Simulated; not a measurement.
# Fe2V4O8, a composed functional: a self-consistent calculation at fixed positions

Program: an electronic-structure code (development build), plane waves with its own PAW datasets. The cell is strained, with displaced atoms. It was generated, and needn't be a real material.

## Input

Lengths are in Å, energies in eV and positions fractional. Keys for the starting density, mixing and convergence are left out.

```yaml
crystal:
  lattice:
    - [-0.04266, 4.368664, 4.297479]
    - [4.276172, -0.025442, 4.28026]
    - [4.261862, 4.337135, -0.011132]
  atoms:
    - { symbol: Fe, position: [0.998378, 0.002556, 0.014179] }
    - { symbol: Fe, position: [0.239869, 0.238607, 0.262427] }
    - { symbol: V, position: [0.640946, 0.614549, 0.620003] }
    - { symbol: V, position: [0.143702, 0.600292, 0.635343] }
    - { symbol: V, position: [0.607558, 0.66048, 0.113553] }
    - { symbol: V, position: [0.653794, 0.139539, 0.607324] }
    - { symbol: O, position: [0.34523, 0.416742, 0.39001] }
    - { symbol: O, position: [0.42499, 0.864959, 0.857229] }
    - { symbol: O, position: [0.392259, 0.382316, 0.847879] }
    - { symbol: O, position: [0.883479, 0.380597, 0.887793] }
    - { symbol: O, position: [0.8491, 0.376403, 0.386669] }
    - { symbol: O, position: [0.857839, 0.882339, 0.884233] }
    - { symbol: O, position: [0.359539, 0.862536, 0.379506] }
    - { symbol: O, position: [0.85378, 0.856924, 0.423781] }
kpoints:
  mp_grid: { grid: [4, 4, 4], shift: [0.5, 0.5, 0.5] }
magnetization:
  spin_polarized: false
scf:
  occupations: { method: fermi_dirac }
  lower_state_search: "off"
hamiltonian:
  pseudopotentials: { kind: paw }
  xc: { exchange: r2scan, correlation: pbe }
basis:
  ecutwfc: 500
```

## Result

- Free energy: -25188.3109 eV per cell, -1799.1651 eV per atom (its zero depends on the PAW datasets)
- Energy extrapolated to zero smearing: -25188.0168 eV per cell
- Valence electrons: 132
- k-points at the start of the run: 32
- Spin: not polarised

Electrons near each atom are the smooth valence density's integral over a sphere (radii in Å: Fe 1.40, V 1.40, O 0.95). The spheres may overlap, only waves up to 11 Å⁻¹ are summed, and the values aren't ionic charges.

| Atom | Electrons |
|---|---|
| Fe 1 | 15.75 |
| Fe 2 | 15.80 |
| V 3 | 12.40 |
| V 4 | 12.63 |
| V 5 | 12.46 |
| V 6 | 12.57 |
| O 7 | 5.73 |
| O 8 | 5.73 |
| O 9 | 5.73 |
| O 10 | 5.71 |
| O 11 | 5.79 |
| O 12 | 5.71 |
| O 13 | 5.75 |
| O 14 | 5.75 |

Long-wave Fourier components of the smooth valence density, as the integral over the cell of the density times exp(-iG·r), in electrons:

| h k l | d, Å | Re | Im |
|---|---|---|---|
| 1 0 0 | 5.019 | -1.52 | 3.75 |
| 0 1 0 | 4.992 | -2.72 | 2.32 |
| 0 0 1 | 4.971 | -4.67 | 2.55 |
| 1 1 1 | 4.954 | -6.77 | -3.66 |
| 1 0 1 | 4.365 | -3.05 | -1.03 |
| 1 1 0 | 4.294 | 0.51 | -2.08 |
| 0 1 1 | 4.290 | 4.34 | -1.68 |
| 1 -1 0 | 3.080 | 22.7 | 8.09 |
| 2 1 1 | 3.063 | 22.8 | 0.65 |
| 0 1 -1 | 3.059 | 23.6 | 6.55 |
| 1 0 -1 | 3.045 | 23.2 | 2.31 |
| 1 1 2 | 3.040 | 23.0 | -2.43 |
| 1 2 1 | 3.025 | 23.2 | 2.77 |
| 2 0 1 | 2.636 | 29.3 | 18.2 |

This state isn't known to be the ground state. Spin polarisation was switched off, and a magnetic state may lie much lower.
